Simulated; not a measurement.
# Na6Cd2P4, r2SCAN: a self-consistent calculation at fixed positions

Program: an electronic-structure code (development build), plane waves with its own PAW datasets. The cell is a known structure type with other elements put in, at an estimated volume. It was generated, and needn't be a real material.

## Input

Lengths are in Å, energies in eV and positions fractional. Keys for the starting density, mixing and convergence are left out.

```yaml
crystal:
  lattice:
    - [0.0, 0.0, 6.218404]
    - [6.930599, 0.0, 0.0]
    - [3.4653, 6.750504, -3.109202]
  atoms:
    - { symbol: Na, position: [0.25, 0.5, 0.0] }
    - { symbol: Na, position: [0.75, 0.5, 0.0] }
    - { symbol: Cd, position: [0.25, 0.0, 0.0] }
    - { symbol: Cd, position: [0.75, 0.0, 0.0] }
    - { symbol: P, position: [0.10055, 0.09575, 0.2011] }
    - { symbol: P, position: [0.89945, 0.90425, 0.7989] }
    - { symbol: P, position: [0.39945, 0.29685, 0.7989] }
    - { symbol: P, position: [0.60055, 0.70315, 0.2011] }
    - { symbol: Na, position: [0.30794, 0.00409, 0.61588] }
    - { symbol: Na, position: [0.69206, 0.99591, 0.38412] }
    - { symbol: Na, position: [0.19206, 0.61997, 0.38412] }
    - { symbol: Na, position: [0.80794, 0.38003, 0.61588] }
kpoints:
  mp_grid: { grid: [3, 3, 3], shift: [0.0, 0.0, 0.5] }
magnetization:
  spin_polarized: false
scf:
  occupations: { method: fermi_dirac, width: 0.1068 }
  lower_state_search: "off"
hamiltonian:
  pseudopotentials: { kind: paw }
  xc: r2scan
basis:
  ecutwfc: 500
```

## Result

- Free energy: -28507.9101 eV per cell, -2375.6592 eV per atom (its zero depends on the PAW datasets)
- Energy extrapolated to zero smearing: -28507.7647 eV per cell
- Valence electrons: 114
- k-points at the start of the run: 8
- Spin: not polarised

Electrons near each atom are the smooth valence density's integral over a sphere (radii in Å: Na 1.40, Cd 1.40, P 1.39). The spheres may overlap, only waves up to 11 Å⁻¹ are summed, and the values aren't ionic charges.

| Atom | Electrons |
|---|---|
| Na 1 | 8.30 |
| Na 2 | 8.30 |
| Cd 3 | 19.06 |
| Cd 4 | 19.06 |
| P 5 | 4.48 |
| P 6 | 4.48 |
| P 7 | 4.48 |
| P 8 | 4.48 |
| Na 9 | 8.22 |
| Na 10 | 8.22 |
| Na 11 | 8.22 |
| Na 12 | 8.22 |

Long-wave Fourier components of the smooth valence density, as its integral over the cell times exp(-iG·r), in electrons:

| h k l | d, Å | Re | Im |
|---|---|---|---|
| 0 0 1 | 6.750 | 33.5 | 0.00 |
| 0 1 0 | 6.166 | 28.4 | 0.00 |
| 0 1 1 | 6.166 | 28.4 | 0.00 |
| 1 1 1 | 3.817 | 7.58 | 0.00 |
| 1 1 -1 | 3.817 | -7.58 | 0.00 |
| 1 -1 0 | 3.817 | -7.58 | 0.00 |
| 1 -1 -2 | 3.817 | 7.58 | 0.00 |
| 0 1 -1 | 3.774 | 5.00 | 0.00 |
| 0 1 2 | 3.774 | 5.00 | 0.00 |
| 0 2 1 | 3.465 | 15.9 | 0.00 |
| 0 0 2 | 3.375 | 38.6 | 0.00 |
| 2 0 -1 | 3.109 | -6.18 | 0.00 |
| 0 2 0 | 3.083 | 53.2 | 0.00 |
| 0 2 2 | 3.083 | 53.2 | 0.00 |

This state isn't known to be the ground state.
